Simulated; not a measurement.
# Ru3LuB2, r2SCAN: a self-consistent calculation at fixed positions

Program: an electronic-structure code (development build), plane waves with its own PAW datasets. The cell is strained, with displaced atoms. It was generated, and needn't be a real material.

## Input

Lengths are in Å, energies in eV and positions fractional. Keys for the starting density, mixing and convergence are left out.

```yaml
crystal:
  lattice:
    - [2.70155, 4.598454, 0.010833]
    - [-2.74917, 4.625948, -0.012935]
    - [0.01318, -0.000673, 2.988725]
  atoms:
    - { symbol: Ru, position: [0.503825, 0.470677, 0.499169] }
    - { symbol: Ru, position: [0.50382, 0.995737, 0.519222] }
    - { symbol: Ru, position: [0.003677, 0.484031, 0.560363] }
    - { symbol: Lu, position: [0.037785, 0.962363, 0.993856] }
    - { symbol: B, position: [0.369049, 0.34105, 0.965546] }
    - { symbol: B, position: [0.686762, 0.657148, 0.080214] }
kpoints:
  mp_grid: { grid: [4, 4, 6], shift: [0.5, 0.0, 0.0] }
magnetization:
  spin_polarized: false
scf:
  occupations: { method: fermi_dirac, width: 0.0981 }
  lower_state_search: "off"
hamiltonian:
  pseudopotentials: { kind: paw }
  xc: r2scan
basis:
  ecutwfc: 500
```

## Result

- Free energy: -32730.8913 eV per cell, -5455.1485 eV per atom (its zero depends on the PAW datasets)
- Energy extrapolated to zero smearing: -32730.8387 eV per cell
- Valence electrons: 79
- k-points at the start of the run: 48
- Spin: not polarised

Electrons near each atom are the smooth valence density's integral over a sphere (radii in Å: Ru 1.40, Lu 1.40, B 1.15). The spheres may overlap, only waves up to 11 Å⁻¹ are summed, and the values aren't ionic charges.

| Atom | Electrons |
|---|---|
| Ru 1 | 15.96 |
| Ru 2 | 15.64 |
| Ru 3 | 15.66 |
| Lu 4 | 22.99 |
| B 5 | 3.67 |
| B 6 | 3.27 |

Long-wave Fourier components of the smooth valence density, as its integral over the cell times exp(-iG·r), in electrons:

| h k l | d, Å | Re | Im |
|---|---|---|---|
| 0 1 0 | 4.713 | 5.38 | 1.60 |
| 1 0 0 | 4.672 | 5.17 | -4.22 |
| 1 1 0 | 4.612 | 6.17 | 1.31 |
| 0 0 1 | 2.989 | -8.46 | 5.00 |
| 1 -1 0 | 2.725 | 7.65 | -8.12 |
| 1 2 0 | 2.690 | 9.37 | 1.61 |
| 2 1 0 | 2.666 | 8.92 | -6.45 |
| 0 1 -1 | 2.533 | 20.5 | 6.76 |
| 1 0 1 | 2.526 | 23.3 | -1.05 |
| 0 1 1 | 2.515 | 22.0 | 4.24 |
| 1 0 -1 | 2.509 | 21.5 | -6.38 |
| 1 1 -1 | 2.509 | 22.4 | 2.68 |
| 1 1 1 | 2.508 | 21.5 | -3.60 |
| 0 2 0 | 2.357 | 33.7 | 11.2 |

This state isn't known to be the ground state.
